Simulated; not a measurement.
# Ni2VAl, RPBE: a self-consistent calculation at fixed positions

Program: an electronic-structure code (development build), plane waves with its own PAW datasets. The cell is a known structure type with other elements put in, at an estimated volume. It was generated, and needn't be a real material.

## Input

Lengths are in Å, energies in eV and positions fractional. Keys for the starting density, mixing and convergence are left out.

```yaml
crystal:
  lattice:
    - [0.0, 2.816189, 2.816189]
    - [2.816189, 0.0, 2.816189]
    - [2.816189, 2.816189, 0.0]
  atoms:
    - { symbol: Ni, position: [0.25, 0.25, 0.25] }
    - { symbol: Ni, position: [0.75, 0.75, 0.75] }
    - { symbol: V, position: [0.5, 0.5, 0.5] }
    - { symbol: Al, position: [0.0, 0.0, 0.0] }
kpoints:
  mp_grid: { grid: [6, 6, 6], shift: [0.0, 0.0, 0.0] }
magnetization:
  spin_polarized: false
scf:
  occupations: { method: fermi_dirac }
  lower_state_search: "off"
hamiltonian:
  pseudopotentials: { kind: paw }
  xc: rpbe
basis:
  ecutwfc: 420
```

## Result

- Free energy: -15147.9587 eV per cell, -3786.9897 eV per atom (its zero depends on the PAW datasets)
- Energy extrapolated to zero smearing: -15147.8996 eV per cell
- Valence electrons: 52
- k-points at the start of the run: 16
- Spin: not polarised

Electrons near each atom are the smooth valence density's integral over a sphere (radii in Å: Ni 1.38, V 1.40, Al 1.40). The spheres may overlap, only waves up to 11 Å⁻¹ are summed, and the values aren't ionic charges.

| Atom | Electrons |
|---|---|
| Ni 1 | 18.18 |
| Ni 2 | 18.18 |
| V 3 | 12.66 |
| Al 4 | 2.84 |

Long-wave Fourier components of the smooth valence density, as its integral over the cell times exp(-iG·r), in electrons:

| h k l | d, Å | Re | Im |
|---|---|---|---|
| 0 0 1 | 3.252 | -8.08 | 0.00 |
| 0 1 0 | 3.252 | -8.08 | 0.00 |
| 1 0 0 | 3.252 | -8.08 | 0.00 |
| 1 1 1 | 3.252 | -8.08 | 0.00 |
| 0 1 1 | 2.816 | -18.1 | 0.00 |
| 1 0 1 | 2.816 | -18.1 | 0.00 |
| 1 1 0 | 2.816 | -18.1 | 0.00 |
| 0 1 -1 | 1.991 | 26.3 | 0.00 |
| 1 0 -1 | 1.991 | 26.3 | 0.00 |
| 1 1 2 | 1.991 | 26.3 | 0.00 |
| 1 2 1 | 1.991 | 26.3 | 0.00 |
| 1 -1 0 | 1.991 | 26.3 | 0.00 |
| 2 1 1 | 1.991 | 26.3 | 0.00 |
| 0 1 2 | 1.698 | -4.73 | 0.00 |

This state isn't known to be the ground state.
